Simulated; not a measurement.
# Zr2V2O6, PBE: a self-consistent calculation at fixed positions

Program: an electronic-structure code (development build), plane waves with its own PAW datasets. The cell is a known structure type with other elements put in, at an estimated volume. It was generated, and needn't be a real material.

## Input

Lengths are in Å, energies in eV and positions fractional. Keys for the starting density, mixing and convergence are left out.

```yaml
crystal:
  lattice:
    - [3.59895153, 0.00980651, 3.58909089]
    - [0.00983358, 3.58909991, 0.0]
    - [3.57928438, -0.00980651, -3.58909089]
  atoms:
    - { symbol: Zr, position: [0.0, 0.0, 0.0] }
    - { symbol: Zr, position: [0.5, 0.0, 0.5] }
    - { symbol: V, position: [0.4853, 0.4853, 0.0] }
    - { symbol: V, position: [0.9853, 0.4853, 0.5] }
    - { symbol: O, position: [0.26365, 0.5088, 0.24515] }
    - { symbol: O, position: [0.76365, 0.5088, 0.74515] }
    - { symbol: O, position: [0.26365, 0.5088, 0.75485] }
    - { symbol: O, position: [0.76365, 0.5088, 0.25485] }
    - { symbol: O, position: [0.0088, 0.0185, 0.5] }
    - { symbol: O, position: [0.5088, 0.0185, 0.0] }
kpoints:
  mp_grid: { grid: [4, 5, 4], shift: [0.0, 0.5, 0.0] }
magnetization:
  spin_polarized: false
scf:
  occupations: { method: fermi_dirac, width: 0.0798 }
hamiltonian:
  pseudopotentials: { kind: paw }
  xc: pbe
basis:
  ecutwfc: 420
```

## Result

- Free energy: -17599.4026 eV per cell, -1759.9403 eV per atom (its zero depends on the PAW datasets)
- Energy extrapolated to zero smearing: -17599.3387 eV per cell
- Valence electrons: 86
- k-points at the start of the run: 33
- Spin: not polarised

Electrons near each atom are the smooth valence density's integral over a sphere (radii in Å: Zr 1.40, V 1.40, O 0.95). The spheres may overlap, only waves up to 11 Å⁻¹ are summed, and the values aren't ionic charges.

| Atom | Electrons |
|---|---|
| Zr 1 | 9.95 |
| Zr 2 | 9.95 |
| V 3 | 15.77 |
| V 4 | 15.77 |
| O 5 | 5.92 |
| O 6 | 5.92 |
| O 7 | 5.92 |
| O 8 | 5.92 |
| O 9 | 5.92 |
| O 10 | 5.92 |

Long-wave Fourier components of the smooth valence density, as its integral over the cell times exp(-iG·r), in electrons:

| h k l | d, Å | Re | Im |
|---|---|---|---|
| 1 0 -1 | 3.589 | -14.3 | -1.78 |
| 1 0 1 | 3.589 | -14.3 | -1.78 |
| 0 1 0 | 3.589 | -14.3 | -1.78 |
| 2 0 0 | 2.541 | 16.2 | 4.57 |
| 1 1 -1 | 2.541 | 16.2 | 4.57 |
| 1 1 1 | 2.541 | 16.2 | 4.57 |
| 0 0 2 | 2.534 | 16.3 | 0.00 |
| 1 -1 -1 | 2.534 | 16.3 | 0.00 |
| 1 -1 1 | 2.534 | 16.3 | 0.00 |
| 2 1 0 | 2.078 | 14.0 | -7.67 |
| 2 -1 0 | 2.070 | 13.9 | -2.57 |
| 0 1 2 | 2.070 | 13.9 | -2.57 |
| 0 1 -2 | 2.070 | 13.9 | -2.57 |
| 2 0 -2 | 1.794 | 30.3 | -0.54 |

This state isn't known to be the ground state.
